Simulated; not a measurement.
# Ca2B4, r2SCAN: a self-consistent calculation at fixed positions

Program: an electronic-structure code (development build), plane waves with its own PAW datasets. The cell is a known structure type with other elements put in, at an estimated volume. It was generated, and needn't be a real material.

## Input

Lengths are in Å, energies in eV and positions fractional. Keys for the starting density, mixing and convergence are left out.

```yaml
crystal:
  lattice:
    - [0.0, 3.620143, 3.620143]
    - [3.620143, 0.0, 3.620143]
    - [3.620143, 3.620143, 0.0]
  atoms:
    - { symbol: Ca, position: [0.125, 0.125, 0.125] }
    - { symbol: Ca, position: [0.875, 0.875, 0.875] }
    - { symbol: B, position: [0.5, 0.5, 0.5] }
    - { symbol: B, position: [0.0, 0.5, 0.5] }
    - { symbol: B, position: [0.5, 0.5, 0.0] }
    - { symbol: B, position: [0.5, 0.0, 0.5] }
kpoints:
  mp_grid: { grid: [4, 4, 4], shift: [0.0, 0.0, 0.0] }
magnetization:
  spin_polarized: false
scf:
  occupations: { method: fermi_dirac, width: 0.046 }
  lower_state_search: "off"
hamiltonian:
  pseudopotentials: { kind: paw }
  xc: r2scan
basis:
  ecutwfc: 500
```

## Result

- Free energy: -4262.8227 eV per cell, -710.4704 eV per atom (its zero depends on the PAW datasets)
- Energy extrapolated to zero smearing: -4262.8082 eV per cell
- Valence electrons: 32
- k-points at the start of the run: 8
- Spin: not polarised

Electrons near each atom are the smooth valence density's integral over a sphere (radii in Å: Ca 1.40, B 1.15). The spheres may overlap, only waves up to 11 Å⁻¹ are summed, and the values aren't ionic charges.

| Atom | Electrons |
|---|---|
| Ca 1 | 8.50 |
| Ca 2 | 8.50 |
| B 3 | 2.18 |
| B 4 | 2.18 |
| B 5 | 2.18 |
| B 6 | 2.18 |

Long-wave Fourier components of the smooth valence density, as its integral over the cell times exp(-iG·r), in electrons:

| h k l | d, Å | Re | Im |
|---|---|---|---|
| 0 0 1 | 4.180 | 6.04 | 0.00 |
| 0 1 0 | 4.180 | 6.04 | 0.00 |
| 1 0 0 | 4.180 | 6.04 | 0.00 |
| 1 1 1 | 4.180 | -6.04 | 0.00 |
| 0 1 -1 | 2.560 | 9.52 | 0.00 |
| 1 0 -1 | 2.560 | 9.52 | 0.00 |
| 1 1 2 | 2.560 | -9.52 | 0.00 |
| 1 -1 0 | 2.560 | 9.52 | 0.00 |
| 1 2 1 | 2.560 | -9.52 | 0.00 |
| 2 1 1 | 2.560 | -9.52 | 0.00 |
| 0 1 2 | 2.183 | -6.87 | 0.00 |
| 0 2 1 | 2.183 | -6.87 | 0.00 |
| 1 0 2 | 2.183 | -6.87 | 0.00 |
| 1 1 -1 | 2.183 | 6.87 | 0.00 |

This state isn't known to be the ground state.
